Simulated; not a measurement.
# SnB2O6Mg, PBE: a self-consistent calculation at fixed positions

Program: an electronic-structure code (development build), plane waves with its own PAW datasets. The cell is a slab in vacuum. It was generated, and needn't be a real material.

## Input

Lengths are in Å, energies in eV and positions fractional. Keys for the starting density, mixing and convergence are left out.

```yaml
crystal:
  lattice:
    - [4.692158, 0.0, 0.0]
    - [2.344842, -4.08039, 0.0]
    - [0.0, 0.0, 17.198967]
  atoms:
    - { symbol: Sn, position: [0.468909, 0.448443, 0.034694] }
    - { symbol: B, position: [0.111291, 0.128534, 0.123665] }
    - { symbol: B, position: [0.445601, 0.461223, 0.23327] }
    - { symbol: O, position: [0.860582, 0.407677, 0.098729] }
    - { symbol: O, position: [0.405925, 0.125918, 0.100766] }
    - { symbol: O, position: [0.127085, 0.870651, 0.103784] }
    - { symbol: O, position: [0.709556, 0.180494, 0.254503] }
    - { symbol: O, position: [0.161924, 0.474352, 0.253319] }
    - { symbol: O, position: [0.46708, 0.735111, 0.252302] }
    - { symbol: Mg, position: [0.787079, 0.782602, 0.179411] }
kpoints:
  mp_grid: { grid: [5, 5, 1], shift: [0.0, 0.5, 0.0] }
magnetization:
  spin_polarized: false
scf:
  occupations: { method: fermi_dirac }
  lower_state_search: "off"
hamiltonian:
  pseudopotentials: { kind: paw }
  xc: pbe
basis:
  ecutwfc: 420
```

## Result

- Free energy: -11664.0271 eV per cell, -1166.4027 eV per atom (its zero depends on the PAW datasets)
- Energy extrapolated to zero smearing: -11663.9352 eV per cell
- Valence electrons: 66
- k-points at the start of the run: 13
- Spin: not polarised

Electrons near each atom are the smooth valence density's integral over a sphere (radii in Å: Sn 1.40, B 1.15, O 0.95, Mg 1.40). The spheres may overlap, only waves up to 11 Å⁻¹ are summed, and the values aren't ionic charges.

| Atom | Electrons |
|---|---|
| Sn 1 | 12.31 |
| B 2 | 6.10 |
| B 3 | 5.66 |
| O 4 | 5.97 |
| O 5 | 5.87 |
| O 6 | 6.03 |
| O 7 | 5.69 |
| O 8 | 5.70 |
| O 9 | 5.67 |
| Mg 10 | 9.41 |

Long-wave Fourier components of the smooth valence density, as its integral over the cell times exp(-iG·r), in electrons:

| h k l | d, Å | Re | Im |
|---|---|---|---|
| 0 0 1 | 17.199 | 33.8 | -45.3 |
| 0 0 2 | 8.600 | -9.09 | -31.7 |
| 0 0 3 | 5.733 | -5.83 | -3.74 |
| 0 0 4 | 4.300 | 7.28 | -9.62 |
| 0 1 0 | 4.080 | -8.85 | -0.16 |
| 1 0 0 | 4.068 | -9.26 | 1.02 |
| 1 1 0 | 4.067 | 4.61 | 5.75 |
| 0 1 1 | 3.970 | -2.34 | 0.05 |
| 0 1 -1 | 3.970 | -8.70 | -5.73 |
| 1 0 1 | 3.959 | -2.66 | 1.61 |
| 1 0 -1 | 3.959 | -8.91 | -4.56 |
| 1 1 1 | 3.958 | 8.68 | 3.05 |
| 1 1 -1 | 3.958 | 1.28 | 0.43 |
| 0 1 2 | 3.686 | -2.68 | -8.88 |

This state isn't known to be the ground state.
